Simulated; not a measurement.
# La2Al2O6, PBE: a self-consistent calculation at fixed positions

Program: an electronic-structure code (development build), plane waves with its own PAW datasets. The cell is a crystal's, with a point defect. It was generated, and needn't be a real material.

## Input

Lengths are in Å, energies in eV and positions fractional. Keys for the starting density, mixing and convergence are left out.

```yaml
crystal:
  lattice:
    - [2.743052, 1.548321, 4.526724]
    - [-2.654127, 1.565118, 4.466133]
    - [0.059009, -3.102432, 4.492524]
  atoms:
    - { symbol: La, position: [0.253217, 0.244809, 0.256197] }
    - { symbol: La, position: [0.750088, 0.754135, 0.745652] }
    - { symbol: Al, position: [0.990769, 0.00258, 0.001424] }
    - { symbol: O, position: [0.500804, 0.50474, 0.490159] }
    - { symbol: O, position: [0.77966, 0.723118, 0.246145] }
    - { symbol: O, position: [0.256943, 0.777637, 0.712376] }
    - { symbol: O, position: [0.728095, 0.248421, 0.768538] }
    - { symbol: O, position: [0.226193, 0.276415, 0.743264] }
    - { symbol: O, position: [0.743768, 0.22597, 0.283503] }
    - { symbol: Al, position: [0.274055, 0.752406, 0.225632] }
kpoints:
  mp_grid: { grid: [4, 4, 4], shift: [0.5, 0.0, 0.5] }
magnetization:
  spin_polarized: false
scf:
  occupations: { method: fermi_dirac }
  lower_state_search: "off"
hamiltonian:
  pseudopotentials: { kind: paw }
  xc: pbe
basis:
  ecutwfc: 420
```

## Result

- Free energy: -16975.3558 eV per cell, -1697.5356 eV per atom (its zero depends on the PAW datasets)
- Energy extrapolated to zero smearing: -16975.2952 eV per cell
- Valence electrons: 64
- k-points at the start of the run: 32
- Spin: not polarised

Electrons near each atom are the smooth valence density's integral over a sphere (radii in Å: La 1.40, Al 1.40, O 0.95). The spheres may overlap, only waves up to 11 Å⁻¹ are summed, and the values aren't ionic charges.

| Atom | Electrons |
|---|---|
| La 1 | 8.32 |
| La 2 | 8.32 |
| Al 3 | 3.82 |
| O 4 | 5.41 |
| O 5 | 5.63 |
| O 6 | 5.61 |
| O 7 | 5.66 |
| O 8 | 5.62 |
| O 9 | 5.62 |
| Al 10 | 3.04 |

Long-wave Fourier components of the smooth valence density, as its integral over the cell times exp(-iG·r), in electrons:

| h k l | d, Å | Re | Im |
|---|---|---|---|
| 1 1 1 | 4.494 | -3.77 | 3.85 |
| 1 0 0 | 4.429 | -3.43 | 3.95 |
| 0 0 1 | 4.401 | -5.70 | 3.57 |
| 0 1 0 | 4.398 | -3.27 | -3.82 |
| 1 0 1 | 3.879 | 8.08 | 0.52 |
| 1 1 0 | 3.836 | 0.44 | 0.57 |
| 0 1 1 | 3.796 | 0.70 | 0.09 |
| 2 1 1 | 2.757 | 6.71 | -0.77 |
| 1 1 2 | 2.729 | 6.69 | 0.77 |
| 1 2 1 | 2.712 | -0.92 | 0.05 |
| 0 1 -1 | 2.699 | 5.75 | -0.62 |
| 1 -1 0 | 2.698 | 5.90 | -0.75 |
| 1 0 -1 | 2.685 | -0.99 | 1.23 |
| 2 1 2 | 2.356 | -3.70 | -3.94 |

This state isn't known to be the ground state.
